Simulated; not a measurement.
# Ca6Cu2Ga7, r2SCAN: a self-consistent calculation at fixed positions

Program: an electronic-structure code (development build), plane waves with its own PAW datasets. The cell is a known structure type with other elements put in, at an estimated volume. It was generated, and needn't be a real material.

## Input

Lengths are in Å, energies in eV and positions fractional. Keys for the starting density, mixing and convergence are left out.

```yaml
crystal:
  lattice:
    - [0.0, 4.280528, 0.0]
    - [6.685746, -2.140264, 0.0]
    - [0.805441, 0.0, -11.579344]
  atoms:
    - { symbol: Ca, position: [0.63732, 0.27464, 0.99687] }
    - { symbol: Ca, position: [0.36268, 0.72536, 0.00313] }
    - { symbol: Ca, position: [0.46213, 0.92426, 0.70062] }
    - { symbol: Ca, position: [0.53787, 0.07574, 0.29938] }
    - { symbol: Ca, position: [0.19481, 0.38962, 0.70687] }
    - { symbol: Ca, position: [0.80519, 0.61038, 0.29313] }
    - { symbol: Cu, position: [0.83052, 0.66104, 0.61118] }
    - { symbol: Cu, position: [0.16948, 0.33896, 0.38882] }
    - { symbol: Ga, position: [0.81799, 0.63598, 0.82444] }
    - { symbol: Ga, position: [0.18201, 0.36402, 0.17556] }
    - { symbol: Ga, position: [0.01039, 0.02078, 0.88194] }
    - { symbol: Ga, position: [0.98961, 0.97922, 0.11806] }
    - { symbol: Ga, position: [0.65953, 0.31906, 0.51844] }
    - { symbol: Ga, position: [0.34047, 0.68094, 0.48156] }
    - { symbol: Ga, position: [0.0, 0.0, 0.5] }
kpoints:
  mp_grid: { grid: [5, 3, 2], shift: [0.5, 0.0, 0.5] }
magnetization:
  spin_polarized: false
scf:
  occupations: { method: fermi_dirac, width: 0.144 }
  lower_state_search: "off"
hamiltonian:
  pseudopotentials: { kind: paw }
  xc: r2scan
basis:
  ecutwfc: 500
```

## Result

- Free energy: -50730.6059 eV per cell, -3382.0404 eV per atom (its zero depends on the PAW datasets)
- Energy extrapolated to zero smearing: -50730.2591 eV per cell
- Valence electrons: 189
- k-points at the start of the run: 15
- Spin: not polarised

Electrons near each atom are the smooth valence density's integral over a sphere (radii in Å: Ca 1.40, Cu 1.40, Ga 1.40). The spheres may overlap, only waves up to 11 Å⁻¹ are summed, and the values aren't ionic charges.

| Atom | Electrons |
|---|---|
| Ca 1 | 8.46 |
| Ca 2 | 8.46 |
| Ca 3 | 8.48 |
| Ca 4 | 8.48 |
| Ca 5 | 8.46 |
| Ca 6 | 8.46 |
| Cu 7 | 18.70 |
| Cu 8 | 18.70 |
| Ga 9 | 12.11 |
| Ga 10 | 12.11 |
| Ga 11 | 12.05 |
| Ga 12 | 12.05 |
| Ga 13 | 12.05 |
| Ga 14 | 12.05 |
| Ga 15 | 11.95 |

Long-wave Fourier components of the smooth valence density, as its integral over the cell times exp(-iG·r), in electrons:

| h k l | d, Å | Re | Im |
|---|---|---|---|
| 0 0 1 | 11.579 | -28.1 | 0.00 |
| 0 1 0 | 6.670 | -9.69 | 0.00 |
| 0 1 1 | 5.961 | -8.25 | 0.00 |
| 0 0 2 | 5.790 | 17.4 | 0.00 |
| 0 1 -1 | 5.613 | 45.9 | 0.00 |
| 0 1 2 | 4.531 | 18.9 | 0.00 |
| 0 1 -2 | 4.229 | -6.59 | 0.00 |
| 1 0 0 | 4.076 | 26.9 | 0.00 |
| 1 -1 0 | 4.076 | 26.9 | 0.00 |
| 1 0 1 | 3.870 | -19.1 | 0.00 |
| 1 -1 -1 | 3.870 | -19.1 | 0.00 |
| 0 0 3 | 3.860 | -12.4 | 0.00 |
| 1 0 -1 | 3.819 | 22.8 | 0.00 |
| 1 -1 1 | 3.819 | 22.8 | 0.00 |

This state isn't known to be the ground state.
